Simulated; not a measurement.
# H6OsMg2, PBE: a self-consistent calculation at fixed positions

Program: an electronic-structure code (development build), plane waves with its own PAW datasets. The cell is a known structure type with other elements put in, then strained and with its atoms displaced. It was generated, and needn't be a real material.

## Input

Lengths are in Å, energies in eV and positions fractional. Keys for the starting density, mixing and convergence are left out.

```yaml
crystal:
  lattice:
    - [-0.052467, 3.188099, 3.374765]
    - [3.170414, -0.04127, 3.363568]
    - [3.205615, 3.212103, -0.076471]
  atoms:
    - { symbol: H, position: [0.698611, 0.263269, 0.293806] }
    - { symbol: H, position: [0.25506, 0.737597, 0.183962] }
    - { symbol: H, position: [0.237218, 0.797276, 0.737248] }
    - { symbol: H, position: [0.785258, 0.230434, 0.778696] }
    - { symbol: H, position: [0.195508, 0.240448, 0.755508] }
    - { symbol: H, position: [0.728759, 0.759398, 0.256637] }
    - { symbol: Os, position: [0.943249, 0.008822, 0.980563] }
    - { symbol: Mg, position: [0.327455, 0.210606, 0.242519] }
    - { symbol: Mg, position: [0.722642, 0.826263, 0.750126] }
kpoints:
  mp_grid: { grid: [5, 5, 5], shift: [0.5, 0.5, 0.5] }
magnetization:
  spin_polarized: false
scf:
  occupations: { method: fermi_dirac }
  lower_state_search: "off"
hamiltonian:
  pseudopotentials: { kind: paw }
  xc: pbe
basis:
  ecutwfc: 420
```

## Result

- Free energy: -15324.1311 eV per cell, -1702.6812 eV per atom (its zero depends on the PAW datasets)
- Energy extrapolated to zero smearing: -15324.1311 eV per cell
- Valence electrons: 42
- k-points at the start of the run: 63
- Spin: not polarised

Electrons near each atom are the smooth valence density's integral over a sphere (radii in Å: H 0.66, Os 1.40, Mg 1.40). The spheres may overlap, only waves up to 11 Å⁻¹ are summed, and the values aren't ionic charges.

| Atom | Electrons |
|---|---|
| H 1 | 0.68 |
| H 2 | 0.72 |
| H 3 | 0.83 |
| H 4 | 1.38 |
| H 5 | 0.75 |
| H 6 | 0.78 |
| Os 7 | 16.37 |
| Mg 8 | 9.29 |
| Mg 9 | 9.25 |

Long-wave Fourier components of the smooth valence density, as its integral over the cell times exp(-iG·r), in electrons:

| h k l | d, Å | Re | Im |
|---|---|---|---|
| 0 0 1 | 3.834 | 11.8 | 1.50 |
| 1 0 0 | 3.799 | 5.65 | 4.80 |
| 0 1 0 | 3.782 | 17.1 | -1.30 |
| 1 1 1 | 3.720 | 10.0 | 4.96 |
| 1 1 0 | 3.406 | -2.94 | 6.92 |
| 1 0 1 | 3.220 | -3.67 | 7.04 |
| 0 1 1 | 3.213 | -2.21 | 2.63 |
| 1 0 -1 | 2.369 | 17.2 | -1.46 |
| 0 1 -1 | 2.364 | 17.3 | -3.00 |
| 2 1 1 | 2.317 | 14.7 | -0.54 |
| 1 2 1 | 2.307 | 15.6 | -1.52 |
| 1 -1 0 | 2.281 | 14.3 | 2.24 |
| 1 1 2 | 2.268 | 16.4 | 0.67 |
| 1 1 -1 | 2.058 | 5.06 | 0.74 |

This state isn't known to be the ground state.
